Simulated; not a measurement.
# Ce2BiO2, PBE +U: a self-consistent calculation at fixed positions

Program: an electronic-structure code (development build), plane waves with its own PAW datasets. The cell is strained, with displaced atoms. It was generated, and needn't be a real material.

## Input

Lengths are in Å, energies in eV and positions fractional. Keys for the starting density, mixing and convergence are left out.

```yaml
crystal:
  lattice:
    - [0.098655, 4.028389, -0.031882]
    - [4.078552, 0.098655, 0.035261]
    - [2.028571, 2.117803, -6.860777]
  atoms:
    - { symbol: Ce, position: [0.330988, 0.353852, 0.31215], spin: 1.0 }
    - { symbol: Ce, position: [0.668657, 0.657146, 0.695493], spin: -1.0 }
    - { symbol: Bi, position: [0.986206, 0.005764, 0.005907] }
    - { symbol: O, position: [0.252012, 0.755454, 0.494984] }
    - { symbol: O, position: [0.732654, 0.247945, 0.513685] }
kpoints:
  mp_grid: { grid: [5, 5, 3], shift: [0.5, 0.0, 0.0] }
magnetization:
  spin_polarized: true
scf:
  occupations: { method: gaussian, width: 0.0945 }
hamiltonian:
  pseudopotentials: { kind: paw }
  xc: pbe
  hubbard:
    projectors: atomic
    sites: [{ species: Ce, l: f, u_eff: 3.05 }]
    double_counting: amf
basis:
  ecutwfc: 420
```

## Result

- Free energy: -26692.0443 eV per cell, -5338.4089 eV per atom (its zero depends on the PAW datasets)
- Energy extrapolated to zero smearing: -26692.0416 eV per cell
- Valence electrons: 51
- k-points at the start of the run: 38
- Spin: collinear
- Total spin moment of the cell: about 0.0 μB

Electrons near each atom are the smooth valence density's integral over a sphere (radii in Å: Ce 1.40, Bi 1.40, O 0.95). The spheres may overlap, only waves up to 11 Å⁻¹ are summed, and the values aren't ionic charges. The spin moments are the program's own, from other spheres that don't overlap.

| Atom | Electrons | Spin moment, μB |
|---|---|---|
| Ce 1 | 9.34 | 0.90 |
| Ce 2 | 9.34 | -0.91 |
| Bi 3 | 12.92 | 0.00 |
| O 4 | 5.66 | 0.00 |
| O 5 | 5.66 | 0.00 |

Long-wave Fourier components of the smooth valence density, as its integral over the cell times exp(-iG·r), in electrons:

| h k l | d, Å | Re | Im |
|---|---|---|---|
| 0 0 1 | 6.861 | -5.42 | 0.00 |
| 0 1 0 | 3.925 | 2.72 | -0.11 |
| 0 1 1 | 3.887 | 3.17 | -0.33 |
| 1 0 1 | 3.879 | 1.74 | 0.69 |
| 1 0 0 | 3.845 | 3.05 | 0.84 |
| 0 0 2 | 3.430 | 10.3 | -0.80 |
| 0 1 -1 | 3.070 | 16.6 | -0.10 |
| 1 0 2 | 3.046 | 17.6 | -0.32 |
| 0 1 2 | 3.016 | 16.1 | -1.57 |
| 1 0 -1 | 2.997 | 18.1 | 1.29 |
| 1 1 1 | 2.936 | 7.68 | -0.51 |
| 1 -1 0 | 2.796 | 6.73 | 0.67 |
| 1 1 0 | 2.700 | 12.1 | 0.78 |
| 1 1 2 | 2.698 | 13.2 | -0.13 |

This state isn't known to be the ground state. An open f shell has many self-consistent states, and a run often ends in a higher one.
